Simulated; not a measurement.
# BeGa2, a composed functional: a self-consistent calculation at fixed positions

Program: an electronic-structure code (development build), plane waves with its own PAW datasets. The cell is a known structure type with other elements put in, then strained and with its atoms displaced. It was generated, and needn't be a real material.

## Input

Lengths are in Å, energies in eV and positions fractional. Keys for the starting density, mixing and convergence are left out.

```yaml
crystal:
  lattice:
    - [1.852922, 3.327271, -0.041867]
    - [-1.850126, 3.325657, -0.018854]
    - [-0.02203, -0.033559, 3.644614]
  atoms:
    - { symbol: Be, position: [0.977459, 0.00524, 0.013697] }
    - { symbol: Ga, position: [0.321919, 0.355382, 0.508019] }
    - { symbol: Ga, position: [0.643222, 0.660789, 0.508223] }
kpoints:
  mp_grid: { grid: [6, 6, 5], shift: [0.0, 0.0, 0.0] }
magnetization:
  spin_polarized: false
scf:
  occupations: { method: fermi_dirac }
  lower_state_search: "off"
hamiltonian:
  pseudopotentials: { kind: paw }
  xc: { exchange: { b88: 0.63, slater: 0.37 }, correlation: pbe }
basis:
  ecutwfc: 420
```

## Result

- Free energy: -7584.2043 eV per cell, -2528.0681 eV per atom (its zero depends on the PAW datasets)
- Energy extrapolated to zero smearing: -7584.1931 eV per cell
- Valence electrons: 28
- k-points at the start of the run: 92
- Spin: not polarised

Electrons near each atom are the smooth valence density's integral over a sphere (radii in Å: Be 1.31, Ga 1.40). The spheres may overlap, only waves up to 11 Å⁻¹ are summed, and the values aren't ionic charges.

| Atom | Electrons |
|---|---|
| Be 1 | 1.36 |
| Ga 2 | 12.74 |
| Ga 3 | 12.73 |

Long-wave Fourier components of the smooth valence density, as its integral over the cell times exp(-iG·r), in electrons:

| h k l | d, Å | Re | Im |
|---|---|---|---|
| 0 0 1 | 3.644 | -19.3 | 0.95 |
| 1 1 0 | 3.326 | -6.81 | -0.37 |
| 1 0 0 | 3.236 | -9.46 | -1.02 |
| 0 1 0 | 3.234 | -10.3 | 0.53 |
| 1 1 -1 | 2.479 | 6.38 | 0.72 |
| 1 0 -1 | 2.444 | 8.58 | 1.40 |
| 1 1 1 | 2.434 | 6.33 | 0.05 |
| 0 1 1 | 2.421 | 9.23 | -0.95 |
| 0 1 -1 | 2.417 | 9.27 | 0.01 |
| 1 0 1 | 2.397 | 8.51 | 0.50 |
| 2 1 0 | 1.903 | 12.7 | 2.16 |
| 1 2 0 | 1.902 | 12.8 | 0.10 |
| 1 -1 0 | 1.851 | 12.6 | 2.04 |
| 0 0 2 | 1.822 | 12.8 | -1.31 |

This state isn't known to be the ground state.
